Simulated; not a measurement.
# Li2Ti2O4, r2SCAN: a self-consistent calculation at fixed positions

Program: an electronic-structure code (development build), plane waves with its own PAW datasets. The cell is a known structure type with other elements put in, at an estimated volume. It was generated, and needn't be a real material.

## Input

Lengths are in Å, energies in eV and positions fractional. Keys for the starting density, mixing and convergence are left out.

```yaml
crystal:
  lattice:
    - [1.42324559, 2.46513384, 0.0]
    - [-1.42324559, 2.46513384, 0.0]
    - [0.0, 0.0, 10.19221315]
  atoms:
    - { symbol: Li, position: [0.0, 0.0, 0.0], spin: 0.0 }
    - { symbol: Li, position: [0.0, 0.0, 0.5], spin: 0.0 }
    - { symbol: Ti, position: [0.3333, 0.3334, 0.75], spin: 1.0 }
    - { symbol: Ti, position: [0.6666, 0.6667, 0.25], spin: -1.0 }
    - { symbol: O, position: [0.3333, 0.3334, 0.1285], spin: 0.0 }
    - { symbol: O, position: [0.6666, 0.6667, 0.6285], spin: 0.0 }
    - { symbol: O, position: [0.3333, 0.3334, 0.3715], spin: 0.0 }
    - { symbol: O, position: [0.6667, 0.6667, 0.8715], spin: 0.0 }
kpoints:
  mp_grid: { grid: [7, 7, 2], shift: [0.0, 0.0, 0.0] }
magnetization:
  spin_polarized: true
scf:
  occupations: { method: fermi_dirac }
hamiltonian:
  pseudopotentials: { kind: paw }
  xc: r2scan
basis:
  ecutwfc: 500
```

## Result

- Free energy: -7705.7494 eV per cell, -963.2187 eV per atom (its zero depends on the PAW datasets)
- Energy extrapolated to zero smearing: -7705.7392 eV per cell
- Valence electrons: 54
- k-points at the start of the run: 50
- Spin: collinear
- Total spin moment of the cell: about 0.0 μB

Electrons near each atom are the smooth valence density's integral over a sphere (radii in Å: Li 1.40, Ti 1.40, O 0.95). The spheres may overlap, only waves up to 11 Å⁻¹ are summed, and the values aren't ionic charges. The spin moments are the program's own, from other spheres that don't overlap.

| Atom | Electrons | Spin moment, μB |
|---|---|---|
| Li 1 | 3.42 | 0.00 |
| Li 2 | 3.42 | 0.00 |
| Ti 3 | 11.66 | 0.57 |
| Ti 4 | 11.66 | -0.57 |
| O 5 | 5.78 | -0.01 |
| O 6 | 5.78 | 0.01 |
| O 7 | 5.78 | -0.01 |
| O 8 | 5.78 | 0.01 |

Long-wave Fourier components of the smooth valence density, as the integral over the cell of the density times exp(-iG·r), in electrons:

| h k l | d, Å | Re | Im |
|---|---|---|---|
| 0 0 2 | 5.096 | -15.6 | 0.00 |
| 0 0 4 | 2.548 | 0.16 | 0.00 |
| 1 1 0 | 2.465 | -10.5 | 0.00 |
| 0 1 0 | 2.465 | -10.5 | 0.00 |
| 1 0 0 | 2.465 | -10.5 | 0.00 |
| 1 1 1 | 2.396 | -0.79 | 0.00 |
| 1 1 -1 | 2.396 | 0.79 | 0.00 |
| 1 0 1 | 2.396 | 0.79 | 0.00 |
| 1 0 -1 | 2.396 | -0.79 | 0.00 |
| 0 1 1 | 2.396 | 0.79 | 0.00 |
| 0 1 -1 | 2.396 | -0.79 | 0.00 |
| 1 1 2 | 2.219 | 8.96 | 0.00 |
| 1 1 -2 | 2.219 | 8.96 | 0.00 |
| 0 1 2 | 2.219 | 8.96 | 0.00 |

This state isn't known to be the ground state.
